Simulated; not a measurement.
# N5Lu4Si2, revPBE: a self-consistent calculation at fixed positions

Program: an electronic-structure code (development build), plane waves with its own PAW datasets. The cell is disordered. It was generated, and needn't be a real material.

## Input

Lengths are in Å, energies in eV and positions fractional. Keys for the starting density, mixing and convergence are left out.

```yaml
crystal:
  lattice:
    - [5.369347, 1.081802, 0.21754]
    - [0.683073, 5.008105, 0.642247]
    - [0.80216, -0.808962, 5.589854]
  atoms:
    - { symbol: "N", position: [0.270673, 0.81648, 0.671552] }
    - { symbol: "N", position: [0.139132, 0.187269, 0.088402] }
    - { symbol: Lu, position: [0.123837, 0.775335, 0.258875] }
    - { symbol: Lu, position: [0.360664, 0.349273, 0.773538] }
    - { symbol: "N", position: [0.949456, 0.904665, 0.663537] }
    - { symbol: Lu, position: [0.627351, 0.866783, 0.058843] }
    - { symbol: Lu, position: [0.836448, 0.501801, 0.611615] }
    - { symbol: Si, position: [0.769218, 0.29619, 0.116201] }
    - { symbol: Si, position: [0.271357, 0.18293, 0.378439] }
    - { symbol: "N", position: [0.051377, 0.107729, 0.82804] }
    - { symbol: "N", position: [0.509564, 0.507271, 0.389713] }
kpoints:
  mp_grid: { grid: [4, 4, 3], shift: [0.0, 0.0, 0.0] }
magnetization:
  spin_polarized: false
scf:
  occupations: { method: fermi_dirac }
  lower_state_search: "off"
hamiltonian:
  pseudopotentials: { kind: paw }
  xc: revpbe
basis:
  ecutwfc: 420
```

## Result

- Free energy: -62158.3961 eV per cell, -5650.7633 eV per atom (its zero depends on the PAW datasets)
- Energy extrapolated to zero smearing: -62158.3075 eV per cell
- Valence electrons: 133
- k-points at the start of the run: 26
- Spin: not polarised

Electrons near each atom are the smooth valence density's integral over a sphere (radii in Å: N 1.02, Lu 1.40, Si 1.40). The spheres may overlap, only waves up to 11 Å⁻¹ are summed, and the values aren't ionic charges.

| Atom | Electrons |
|---|---|
| N 1 | 4.72 |
| N 2 | 5.05 |
| Lu 3 | 23.22 |
| Lu 4 | 23.19 |
| N 5 | 4.82 |
| Lu 6 | 23.26 |
| Lu 7 | 23.23 |
| Si 8 | 4.06 |
| Si 9 | 3.95 |
| N 10 | 4.93 |
| N 11 | 4.81 |

Long-wave Fourier components of the smooth valence density, as its integral over the cell times exp(-iG·r), in electrons:

| h k l | d, Å | Re | Im |
|---|---|---|---|
| 0 0 1 | 5.635 | 3.72 | 8.50 |
| 1 0 0 | 5.110 | 3.62 | -5.07 |
| 0 1 0 | 4.803 | -9.75 | 14.9 |
| 1 1 0 | 4.285 | -9.52 | 5.82 |
| 1 0 1 | 4.120 | -20.5 | -7.94 |
| 0 1 -1 | 3.748 | -5.34 | 25.8 |
| 0 1 1 | 3.569 | 58.9 | -20.2 |
| 1 1 1 | 3.564 | -12.9 | -5.41 |
| 1 0 -1 | 3.521 | -14.3 | 6.68 |
| 1 1 -1 | 3.276 | -17.3 | 22.3 |
| 1 -1 0 | 3.031 | 9.18 | -13.4 |
| 1 -1 1 | 2.819 | 14.0 | 48.4 |
| 0 0 2 | 2.817 | -19.8 | -23.2 |
| 2 1 0 | 2.652 | 42.5 | -35.2 |

This state isn't known to be the ground state.
